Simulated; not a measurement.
# Rb2Au2F2, PBE with spin-orbit coupling: a self-consistent calculation at fixed positions

Program: an electronic-structure code (development build), plane waves with its own PAW datasets. The cell is a known structure type with other elements put in, then strained and with its atoms displaced. It was generated, and needn't be a real material.

## Input

Lengths are in Å, energies in eV and positions fractional. Keys for the starting density, mixing and convergence are left out.

```yaml
crystal:
  lattice:
    - [5.799754, 0.043716, 0.023853]
    - [0.037494, 4.961619, 0.005815]
    - [0.027544, 0.007828, 6.608247]
  atoms:
    - { symbol: Rb, position: [0.222911, 0.493481, 0.718562] }
    - { symbol: Rb, position: [0.723645, 0.495388, 0.295369] }
    - { symbol: Au, position: [0.002687, 0.02855, 0.997063] }
    - { symbol: Au, position: [0.52608, 0.018037, 0.973047] }
    - { symbol: F, position: [0.251879, 0.981815, 0.285429] }
    - { symbol: F, position: [0.727476, 0.005206, 0.730104] }
kpoints:
  mp_grid: { grid: [3, 4, 3], shift: [0.5, 0.0, 0.0] }
magnetization:
  noncollinear: true
  spin_orbit: true
scf:
  occupations: { method: fermi_dirac }
hamiltonian:
  pseudopotentials: { kind: paw_fr }
  xc: pbe
basis:
  ecutwfc: 420
```

## Result

- Free energy: -34525.1472 eV per cell, -5754.1912 eV per atom (its zero depends on the PAW datasets)
- Energy extrapolated to zero smearing: -34525.1112 eV per cell
- Valence electrons: 70
- k-points at the start of the run: 19
- Spin: spinor wavefunctions, with every site's spin moment under 0.01 μB

Electrons near each atom are the smooth valence density's integral over a sphere (radii in Å: Rb 1.40, Au 1.40, F 0.96). The spheres may overlap, only waves up to 11 Å⁻¹ are summed, and the values aren't ionic charges.

| Atom | Electrons |
|---|---|
| Rb 1 | 7.45 |
| Rb 2 | 7.43 |
| Au 3 | 17.74 |
| Au 4 | 17.82 |
| F 5 | 6.58 |
| F 6 | 6.68 |

Long-wave Fourier components of the smooth valence density, as its integral over the cell times exp(-iG·r), in electrons:

| h k l | d, Å | Re | Im |
|---|---|---|---|
| 0 0 1 | 6.608 | 28.2 | 3.36 |
| 1 0 0 | 5.799 | -0.67 | 2.20 |
| 0 1 0 | 4.961 | 31.6 | -4.55 |
| 1 0 1 | 4.377 | -0.71 | 1.25 |
| 1 0 -1 | 4.341 | 2.17 | 3.32 |
| 0 1 1 | 3.972 | 29.7 | -1.63 |
| 0 1 -1 | 3.963 | 27.1 | -6.83 |
| 1 1 0 | 3.798 | 0.22 | 0.95 |
| 1 -1 0 | 3.742 | -1.88 | 2.83 |
| 0 0 2 | 3.304 | 5.63 | 6.48 |
| 1 1 1 | 3.303 | -20.2 | -2.94 |
| 1 1 -1 | 3.283 | 20.8 | 6.66 |
| 1 -1 1 | 3.261 | -19.7 | 0.32 |
| 1 -1 -1 | 3.251 | 20.3 | 6.89 |

This state isn't known to be the ground state.
